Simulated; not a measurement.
# Cd2As8, HSE06: a self-consistent calculation at fixed positions

Program: an electronic-structure code (development build), plane waves with its own PAW datasets. The cell is a known structure type with other elements put in, then strained and with its atoms displaced. It was generated, and needn't be a real material.

## Input

Lengths are in Å, energies in eV and positions fractional. Keys for the starting density, mixing and convergence are left out.

```yaml
crystal:
  lattice:
    - [5.622614, -0.02022, -0.001369]
    - [2.832503, -5.898302, 0.021974]
    - [2.172475, 0.01435, -5.763466]
  atoms:
    - { symbol: Cd, position: [0.049996, 0.879361, 0.751835] }
    - { symbol: Cd, position: [0.941434, 0.129986, 0.242281] }
    - { symbol: As, position: [0.366565, 0.822935, 0.322204] }
    - { symbol: As, position: [0.814119, 0.817914, 0.179702] }
    - { symbol: As, position: [0.643235, 0.170829, 0.675839] }
    - { symbol: As, position: [0.187883, 0.178508, 0.814514] }
    - { symbol: As, position: [0.503411, 0.559748, 0.797692] }
    - { symbol: As, position: [0.94011, 0.558464, 0.68947] }
    - { symbol: As, position: [0.513392, 0.449588, 0.18707] }
    - { symbol: As, position: [0.049848, 0.446419, 0.305153] }
kpoints:
  mp_grid: { grid: [3, 2, 2], shift: [0, 0, 0] }
magnetization:
  spin_polarized: false
scf:
  occupations: { method: fermi_dirac }
hamiltonian:
  pseudopotentials: { kind: paw }
  xc: hse06
basis:
  ecutwfc: 420
```

## Result

The hybrid ran on the mesh above. Its free energy and density were then corrected to a 4×3×3 mesh, by adding the change that a PBE run showed between the two meshes.

- Free energy: -55369.9778 eV per cell, -5536.9978 eV per atom (its zero depends on the PAW datasets)
- Valence electrons: 160
- k-points at the start of the run: 8
- Spin: not polarised

Electrons near each atom are the smooth valence density's integral over a sphere (radii in Å: Cd 1.40, As 1.40). The spheres may overlap, only waves up to 11 Å⁻¹ are summed, and the values aren't ionic charges.

| Atom | Electrons |
|---|---|
| Cd 1 | 19.24 |
| Cd 2 | 19.22 |
| As 3 | 14.34 |
| As 4 | 14.35 |
| As 5 | 14.33 |
| As 6 | 14.30 |
| As 7 | 14.32 |
| As 8 | 14.39 |
| As 9 | 14.29 |
| As 10 | 14.33 |

Long-wave Fourier components of the smooth valence density, as its integral over the cell times exp(-iG·r), in electrons:

| h k l | d, Å | Re | Im |
|---|---|---|---|
| 0 1 0 | 5.888 | -1.20 | 0.74 |
| 0 0 1 | 5.763 | -0.21 | 0.42 |
| 1 1 0 | 4.820 | 21.8 | -2.63 |
| 1 0 0 | 4.786 | 23.7 | 3.35 |
| 1 1 1 | 4.468 | -4.43 | -0.10 |
| 1 0 1 | 4.461 | 3.20 | 0.33 |
| 0 1 -1 | 4.134 | -0.54 | -1.82 |
| 0 1 1 | 4.103 | 1.03 | 1.01 |
| 1 1 -1 | 3.224 | 15.0 | -0.35 |
| 1 0 -1 | 3.206 | -10.6 | 0.29 |
| 1 2 0 | 3.160 | 13.1 | 1.39 |
| 1 -1 0 | 3.132 | 15.7 | 0.13 |
| 1 2 1 | 3.048 | -66.6 | 0.81 |
| 1 -1 1 | 3.042 | 63.9 | 2.41 |

This state isn't known to be the ground state.
